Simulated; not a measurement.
# Cs2SbAuCl6, PBE: a self-consistent calculation at fixed positions

Program: an electronic-structure code (development build), plane waves with its own PAW datasets. The cell is a known structure type with other elements put in, then strained and with its atoms displaced. It was generated, and needn't be a real material.

## Input

Lengths are in Å, energies in eV and positions fractional. Keys for the starting density, mixing and convergence are left out.

```yaml
crystal:
  lattice:
    - [0.013865, 5.403027, 5.408672]
    - [5.375577, 0.000554, 5.421984]
    - [5.313448, 5.354209, 0.062683]
  atoms:
    - { symbol: Cs, position: [0.240462, 0.272571, 0.253386] }
    - { symbol: Cs, position: [0.727928, 0.775701, 0.747036] }
    - { symbol: Sb, position: [0.003221, 0.029177, 0.974147] }
    - { symbol: Au, position: [0.489712, 0.502195, 0.522384] }
    - { symbol: Cl, position: [0.742548, 0.247108, 0.244841] }
    - { symbol: Cl, position: [0.26396, 0.775072, 0.221859] }
    - { symbol: Cl, position: [0.258372, 0.784666, 0.736042] }
    - { symbol: Cl, position: [0.764236, 0.243911, 0.759657] }
    - { symbol: Cl, position: [0.261415, 0.231995, 0.765669] }
    - { symbol: Cl, position: [0.789568, 0.734899, 0.211177] }
kpoints:
  mp_grid: { grid: [3, 3, 3], shift: [0.5, 0.5, 0.0] }
magnetization:
  spin_polarized: false
scf:
  occupations: { method: fermi_dirac }
  lower_state_search: "off"
hamiltonian:
  pseudopotentials: { kind: paw }
  xc: pbe
basis:
  ecutwfc: 420
```

## Result

- Free energy: -37463.7511 eV per cell, -3746.3751 eV per atom (its zero depends on the PAW datasets)
- Energy extrapolated to zero smearing: -37463.7446 eV per cell
- Valence electrons: 94
- k-points at the start of the run: 14
- Spin: not polarised

Electrons near each atom are the smooth valence density's integral over a sphere (radii in Å: Cs 1.40, Sb 1.40, Au 1.40, Cl 1.28). The spheres may overlap, only waves up to 11 Å⁻¹ are summed, and the values aren't ionic charges.

| Atom | Electrons |
|---|---|
| Cs 1 | 6.68 |
| Cs 2 | 6.68 |
| Sb 3 | 12.93 |
| Au 4 | 17.59 |
| Cl 5 | 6.19 |
| Cl 6 | 6.18 |
| Cl 7 | 6.22 |
| Cl 8 | 6.25 |
| Cl 9 | 6.24 |
| Cl 10 | 6.18 |

Long-wave Fourier components of the smooth valence density, as its integral over the cell times exp(-iG·r), in electrons:

| h k l | d, Å | Re | Im |
|---|---|---|---|
| 1 1 1 | 6.226 | -2.29 | 0.81 |
| 0 1 0 | 6.226 | -1.42 | -2.15 |
| 1 0 0 | 6.205 | -4.08 | -1.56 |
| 0 0 1 | 6.130 | -1.16 | 4.42 |
| 1 1 0 | 5.383 | 26.9 | -3.19 |
| 1 0 1 | 5.378 | 27.4 | -0.71 |
| 0 1 1 | 5.337 | 27.1 | 1.56 |
| 2 1 1 | 3.822 | 23.7 | 2.00 |
| 1 2 1 | 3.817 | 23.6 | -6.76 |
| 1 -1 0 | 3.806 | 23.0 | 1.91 |
| 0 1 -1 | 3.787 | 23.0 | -3.67 |
| 1 1 2 | 3.771 | 22.9 | -1.48 |
| 1 0 -1 | 3.763 | 23.4 | 3.14 |
| 2 2 1 | 3.262 | -2.45 | -1.95 |

This state isn't known to be the ground state.
